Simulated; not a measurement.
# SnMnF6, r2SCAN: a self-consistent calculation at fixed positions

Program: an electronic-structure code (development build), plane waves with its own PAW datasets. The cell is strained, with displaced atoms. It was generated, and needn't be a real material.

## Input

Lengths are in Å, energies in eV and positions fractional. Keys for the starting density, mixing and convergence are left out.

```yaml
crystal:
  lattice:
    - [2.744537, 4.604111, 0.009958]
    - [-2.57379, 4.50553, -0.007889]
    - [-0.041371, -3.035506, 4.659084]
  atoms:
    - { symbol: Sn, position: [0.028528, 0.989977, 0.004928] }
    - { symbol: Mn, position: [0.513351, 0.523058, 0.497639] }
    - { symbol: F, position: [0.425237, 0.848089, 0.266894] }
    - { symbol: F, position: [0.998831, 0.480841, 0.276519] }
    - { symbol: F, position: [0.817919, 0.055975, 0.257724] }
    - { symbol: F, position: [0.61704, 0.117184, 0.732555] }
    - { symbol: F, position: [0.018556, 0.557469, 0.716705] }
    - { symbol: F, position: [0.163126, 0.990193, 0.769072] }
kpoints:
  mp_grid: { grid: [4, 4, 4], shift: [0.0, 0.5, 0.0] }
magnetization:
  spin_polarized: false
scf:
  occupations: { method: fermi_dirac }
  lower_state_search: "off"
hamiltonian:
  pseudopotentials: { kind: paw }
  xc: r2scan
basis:
  ecutwfc: 500
```

## Result

- Free energy: -14797.4137 eV per cell, -1849.6767 eV per atom (its zero depends on the PAW datasets)
- Energy extrapolated to zero smearing: -14797.2812 eV per cell
- Valence electrons: 71
- k-points at the start of the run: 32
- Spin: not polarised

Electrons near each atom are the smooth valence density's integral over a sphere (radii in Å: Sn 1.40, Mn 1.40, F 0.96). The spheres may overlap, only waves up to 11 Å⁻¹ are summed, and the values aren't ionic charges.

| Atom | Electrons |
|---|---|
| Sn 1 | 13.03 |
| Mn 2 | 13.38 |
| F 3 | 6.74 |
| F 4 | 6.65 |
| F 5 | 6.71 |
| F 6 | 6.73 |
| F 7 | 6.70 |
| F 8 | 6.84 |

Long-wave Fourier components of the smooth valence density, as its integral over the cell times exp(-iG·r), in electrons:

| h k l | d, Å | Re | Im |
|---|---|---|---|
| 0 0 1 | 4.660 | -5.16 | -0.58 |
| 1 0 0 | 4.435 | 6.26 | 0.28 |
| 1 1 -1 | 4.328 | 7.46 | 0.58 |
| 0 1 0 | 4.292 | 6.50 | 2.89 |
| 1 0 -1 | 3.870 | 15.1 | -4.88 |
| 1 1 0 | 3.815 | 15.2 | -2.22 |
| 0 1 -1 | 3.804 | 18.6 | -2.96 |
| 1 0 1 | 2.805 | 20.4 | -1.78 |
| 1 1 -2 | 2.772 | 16.8 | -5.30 |
| 0 1 1 | 2.757 | 21.9 | 0.25 |
| 2 1 -1 | 2.679 | 3.27 | -5.59 |
| 1 -1 0 | 2.658 | -0.30 | 1.13 |
| 1 2 -1 | 2.594 | 10.4 | -0.22 |
| 1 0 -2 | 2.392 | -9.42 | -0.93 |

This state isn't known to be the ground state.
